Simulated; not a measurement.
# Ge8Li8, PBE: a self-consistent calculation at fixed positions

Program: an electronic-structure code (development build), plane waves with its own PAW datasets. The cell is strained, with displaced atoms. It was generated, and needn't be a real material.

## Input

Lengths are in Å, energies in eV and positions fractional. Keys for the starting density, mixing and convergence are left out.

```yaml
crystal:
  lattice:
    - [-0.023257, 0.00794, 5.711079]
    - [4.792422, -4.78215, 2.829208]
    - [4.916595, 4.883066, -2.868469]
  atoms:
    - { symbol: Ge, position: [0.547057, 0.133189, 0.051913] }
    - { symbol: Ge, position: [0.2127, 0.447518, 0.217263] }
    - { symbol: Ge, position: [0.143118, 0.355835, 0.426976] }
    - { symbol: Ge, position: [0.969838, 0.064348, 0.383609] }
    - { symbol: Ge, position: [0.428278, 0.845878, 0.919873] }
    - { symbol: Ge, position: [0.83601, 0.511844, 0.884384] }
    - { symbol: Ge, position: [0.834815, 0.648318, 0.54696] }
    - { symbol: Ge, position: [0.019728, 0.96658, 0.653686] }
    - { symbol: Li, position: [0.925438, 0.180782, 0.940047] }
    - { symbol: Li, position: [0.623218, 0.554276, 0.150215] }
    - { symbol: Li, position: [0.715075, 0.337818, 0.518668] }
    - { symbol: Li, position: [0.538205, 0.958735, 0.310083] }
    - { symbol: Li, position: [0.053785, 0.769423, 0.010068] }
    - { symbol: Li, position: [0.383426, 0.44697, 0.802881] }
    - { symbol: Li, position: [0.285444, 0.66474, 0.399027] }
    - { symbol: Li, position: [0.501494, 0.026224, 0.719242] }
kpoints:
  mp_grid: { grid: [4, 3, 3], shift: [0.5, 0.5, 0.0] }
magnetization:
  spin_polarized: false
scf:
  occupations: { method: fermi_dirac }
  lower_state_search: "off"
hamiltonian:
  pseudopotentials: { kind: paw }
  xc: pbe
basis:
  ecutwfc: 420
```

## Result

- Free energy: -35996.8317 eV per cell, -2249.8020 eV per atom (its zero depends on the PAW datasets)
- Energy extrapolated to zero smearing: -35996.7731 eV per cell
- Valence electrons: 136
- k-points at the start of the run: 18
- Spin: not polarised

Electrons near each atom are the smooth valence density's integral over a sphere (radii in Å: Ge 1.40, Li 1.40). The spheres may overlap, only waves up to 11 Å⁻¹ are summed, and the values aren't ionic charges.

| Atom | Electrons |
|---|---|
| Ge 1 | 12.95 |
| Ge 2 | 13.49 |
| Ge 3 | 13.42 |
| Ge 4 | 13.25 |
| Ge 5 | 13.12 |
| Ge 6 | 12.95 |
| Ge 7 | 12.85 |
| Ge 8 | 13.26 |
| Li 9 | 2.85 |
| Li 10 | 2.75 |
| Li 11 | 2.92 |
| Li 12 | 2.74 |
| Li 13 | 2.74 |
| Li 14 | 2.70 |
| Li 15 | 3.18 |
| Li 16 | 2.83 |

Long-wave Fourier components of the smooth valence density, as its integral over the cell times exp(-iG·r), in electrons:

| h k l | d, Å | Re | Im |
|---|---|---|---|
| 0 0 1 | 6.924 | -3.77 | -1.89 |
| 0 1 0 | 6.781 | -1.43 | -3.83 |
| 1 0 -1 | 4.940 | -20.4 | 1.13 |
| 1 0 0 | 4.924 | 19.0 | -0.43 |
| 1 1 -1 | 4.911 | -25.6 | -8.37 |
| 1 1 0 | 4.905 | -15.4 | -2.59 |
| 0 1 1 | 4.854 | -18.3 | 10.3 |
| 0 1 -1 | 4.836 | 20.3 | -5.86 |
| 1 0 -2 | 3.483 | -5.76 | 9.46 |
| 1 1 -2 | 3.470 | -37.6 | -6.45 |
| 1 0 1 | 3.466 | -49.3 | 2.13 |
| 1 1 1 | 3.463 | 13.4 | 3.04 |
| 0 0 2 | 3.462 | 18.4 | 14.5 |
| 1 -1 -1 | 3.450 | -59.2 | -5.59 |

This state isn't known to be the ground state.
